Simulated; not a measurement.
# Bi2Ta2N2, a composed functional: a self-consistent calculation at fixed positions

Program: an electronic-structure code (development build), plane waves with its own PAW datasets. The cell is a known structure type with other elements put in, at an estimated volume. It was generated, and needn't be a real material.

## Input

Lengths are in Å, energies in eV and positions fractional. Keys for the starting density, mixing and convergence are left out.

```yaml
crystal:
  lattice:
    - [3.432342, 0.0, 0.0]
    - [0.0, 3.432342, 0.0]
    - [0.0, 0.0, 8.689473]
  atoms:
    - { symbol: Bi, position: [0.0, 0.5, 0.9] }
    - { symbol: Bi, position: [0.5, 0.0, 0.1] }
    - { symbol: Ta, position: [0.0, 0.5, 0.335] }
    - { symbol: Ta, position: [0.5, 0.0, 0.665] }
    - { symbol: "N", position: [0.0, 0.5, 0.617] }
    - { symbol: "N", position: [0.5, 0.0, 0.383] }
kpoints:
  mp_grid: { grid: [5, 5, 2], shift: [0.5, 0.5, 0.5] }
magnetization:
  spin_polarized: false
scf:
  occupations: { method: cold, width: 0.0229 }
  lower_state_search: "off"
hamiltonian:
  pseudopotentials: { kind: paw }
  xc: { exchange: r2scan, correlation: pbe }
basis:
  ecutwfc: 500
```

## Result

- Free energy: -45468.7258 eV per cell, -7578.1210 eV per atom (its zero depends on the PAW datasets)
- Energy extrapolated to zero smearing: -45468.7252 eV per cell
- Valence electrons: 66
- k-points at the start of the run: 6
- Spin: not polarised

Electrons near each atom are the smooth valence density's integral over a sphere (radii in Å: Bi 1.40, Ta 1.40, N 1.02). The spheres may overlap, only waves up to 11 Å⁻¹ are summed, and the values aren't ionic charges.

| Atom | Electrons |
|---|---|
| Bi 1 | 13.05 |
| Bi 2 | 13.05 |
| Ta 3 | 10.77 |
| Ta 4 | 10.77 |
| N 5 | 4.76 |
| N 6 | 4.76 |

Long-wave Fourier components of the smooth valence density, as its integral over the cell times exp(-iG·r), in electrons:

| h k l | d, Å | Re | Im |
|---|---|---|---|
| 0 0 1 | 8.690 | 3.09 | 0.00 |
| 0 0 2 | 4.345 | -1.24 | 0.00 |
| 0 1 1 | 3.192 | 0.00 | -2.71 |
| 0 1 -1 | 3.192 | 0.00 | 2.71 |
| 1 0 1 | 3.192 | 0.00 | 2.71 |
| 1 0 -1 | 3.192 | 0.00 | -2.71 |
| 0 0 3 | 2.897 | 11.3 | 0.00 |
| 0 1 2 | 2.693 | 0.00 | -16.9 |
| 0 1 -2 | 2.693 | 0.00 | 16.9 |
| 1 0 2 | 2.693 | 0.00 | 16.9 |
| 1 0 -2 | 2.693 | 0.00 | -16.9 |
| 1 1 0 | 2.427 | -27.3 | 0.00 |
| 1 -1 0 | 2.427 | -27.3 | 0.00 |
| 1 1 1 | 2.338 | -0.68 | 0.00 |

This state isn't known to be the ground state.
